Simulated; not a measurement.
# Sn4Au4, r2SCAN: a self-consistent calculation at fixed positions

Program: an electronic-structure code (development build), plane waves with its own PAW datasets. The cell is a crystal's, with a point defect. It was generated, and needn't be a real material.

## Input

Lengths are in Å, energies in eV and positions fractional. Keys for the starting density, mixing and convergence are left out.

```yaml
crystal:
  lattice:
    - [6.480867, 3.730081, -0.020238]
    - [-2.163946, 3.736415, 0.004216]
    - [-0.015622, -0.002799, 5.49789]
  atoms:
    - { symbol: Sn, position: [0.991199, 0.022904, 0.956538] }
    - { symbol: Au, position: [0.483782, 0.495978, 0.9816] }
    - { symbol: Au, position: [0.013785, 0.008343, 0.47602] }
    - { symbol: Au, position: [0.522429, 0.461794, 0.468535] }
    - { symbol: Sn, position: [0.152037, 0.504588, 0.244379] }
    - { symbol: Au, position: [0.684784, 0.96238, 0.282935] }
    - { symbol: Sn, position: [0.33652, 0.020826, 0.753509] }
    - { symbol: Sn, position: [0.829302, 0.490911, 0.765959] }
kpoints:
  mp_grid: { grid: [3, 4, 4], shift: [0.0, 0.5, 0.0] }
magnetization:
  spin_polarized: false
scf:
  occupations: { method: fermi_dirac }
  lower_state_search: "off"
hamiltonian:
  pseudopotentials: { kind: paw }
  xc: r2scan
basis:
  ecutwfc: 500
```

## Result

- Free energy: -76807.0857 eV per cell, -9600.8857 eV per atom (its zero depends on the PAW datasets)
- Energy extrapolated to zero smearing: -76807.0368 eV per cell
- Valence electrons: 132
- k-points at the start of the run: 24
- Spin: not polarised

Electrons near each atom are the smooth valence density's integral over a sphere (radii in Å: Sn 1.40, Au 1.40). The spheres may overlap, only waves up to 11 Å⁻¹ are summed, and the values aren't ionic charges.

| Atom | Electrons |
|---|---|
| Sn 1 | 12.56 |
| Au 2 | 17.95 |
| Au 3 | 18.09 |
| Au 4 | 17.97 |
| Sn 5 | 12.28 |
| Au 6 | 17.88 |
| Sn 7 | 12.26 |
| Sn 8 | 12.34 |

Long-wave Fourier components of the smooth valence density, as its integral over the cell times exp(-iG·r), in electrons:

| h k l | d, Å | Re | Im |
|---|---|---|---|
| 1 0 0 | 7.478 | -4.94 | 5.93 |
| 0 0 1 | 5.498 | -6.30 | -5.15 |
| 1 0 -1 | 4.441 | -8.06 | -5.34 |
| 1 0 1 | 4.418 | 1.89 | -3.00 |
| 0 1 0 | 4.318 | -0.12 | -4.35 |
| 1 -1 0 | 3.744 | 32.7 | 1.67 |
| 2 0 0 | 3.739 | 27.5 | -4.95 |
| 1 1 0 | 3.735 | 26.9 | 3.18 |
| 0 1 1 | 3.399 | -3.76 | -0.55 |
| 0 1 -1 | 3.393 | -12.9 | 3.40 |
| 1 -1 -1 | 3.101 | -34.8 | 5.29 |
| 2 0 -1 | 3.099 | 30.1 | 9.02 |
| 1 1 -1 | 3.091 | -33.1 | -3.83 |
| 1 -1 1 | 3.088 | 28.1 | 3.20 |

This state isn't known to be the ground state.
